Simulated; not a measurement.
# MnSnF2O6, r2SCAN: a self-consistent calculation at fixed positions

Program: an electronic-structure code (development build), plane waves with its own PAW datasets. The cell is a known structure type with other elements put in, then strained and with its atoms displaced. It was generated, and needn't be a real material.

## Input

Lengths are in Å, energies in eV and positions fractional. Keys for the starting density, mixing and convergence are left out.

```yaml
crystal:
  lattice:
    - [4.799458, -0.02926, -0.068455]
    - [-2.425069, 4.265497, -0.000656]
    - [-0.056515, -2.877102, 5.254714]
  atoms:
    - { symbol: Mn, position: [0.997222, 0.004046, 0.999396] }
    - { symbol: Sn, position: [0.502598, 0.005629, 0.505578] }
    - { symbol: F, position: [0.249036, 0.496452, 0.732258] }
    - { symbol: F, position: [0.751119, 0.516738, 0.269737] }
    - { symbol: O, position: [0.526126, 0.485546, 0.740906] }
    - { symbol: O, position: [0.262998, 0.788636, 0.739026] }
    - { symbol: O, position: [0.954957, 0.217503, 0.732331] }
    - { symbol: O, position: [0.474287, 0.532619, 0.268925] }
    - { symbol: O, position: [0.74706, 0.217273, 0.267116] }
    - { symbol: O, position: [0.048859, 0.788981, 0.263315] }
kpoints:
  mp_grid: { grid: [5, 5, 4], shift: [0.5, 0.5, 0.5] }
magnetization:
  spin_polarized: false
scf:
  occupations: { method: fermi_dirac, width: 0.0208 }
  lower_state_search: "off"
hamiltonian:
  pseudopotentials: { kind: paw }
  xc: r2scan
basis:
  ecutwfc: 500
```

## Result

- Free energy: -14938.7587 eV per cell, -1493.8759 eV per atom (its zero depends on the PAW datasets)
- Energy extrapolated to zero smearing: -14938.7494 eV per cell
- Valence electrons: 79
- k-points at the start of the run: 50
- Spin: not polarised

Electrons near each atom are the smooth valence density's integral over a sphere (radii in Å: Mn 1.40, Sn 1.40, F 0.96, O 0.95). The spheres may overlap, only waves up to 11 Å⁻¹ are summed, and the values aren't ionic charges.

| Atom | Electrons |
|---|---|
| Mn 1 | 13.96 |
| Sn 2 | 12.53 |
| F 3 | 7.28 |
| F 4 | 7.16 |
| O 5 | 5.87 |
| O 6 | 5.83 |
| O 7 | 5.85 |
| O 8 | 5.85 |
| O 9 | 5.73 |
| O 10 | 5.80 |

Long-wave Fourier components of the smooth valence density, as its integral over the cell times exp(-iG·r), in electrons:

| h k l | d, Å | Re | Im |
|---|---|---|---|
| 0 0 1 | 5.229 | -2.56 | 0.44 |
| 0 1 -1 | 4.120 | 1.69 | -0.01 |
| 1 -1 0 | 4.075 | 1.57 | 1.02 |
| 1 0 0 | 3.985 | 1.39 | 0.33 |
| 1 0 -1 | 3.723 | 4.46 | 0.40 |
| 0 1 0 | 3.711 | 4.52 | 0.27 |
| 1 -1 1 | 3.678 | 4.79 | -0.21 |
| 0 1 -2 | 2.907 | 32.4 | -0.32 |
| 1 -1 -1 | 2.891 | 31.9 | 0.91 |
| 1 0 1 | 2.807 | 31.4 | -0.64 |
| 0 0 2 | 2.615 | -15.6 | 0.25 |
| 1 0 -2 | 2.545 | 5.70 | 0.46 |
| 0 1 1 | 2.504 | 5.40 | 0.32 |
| 1 -1 2 | 2.494 | 5.54 | 0.61 |

This state isn't known to be the ground state.
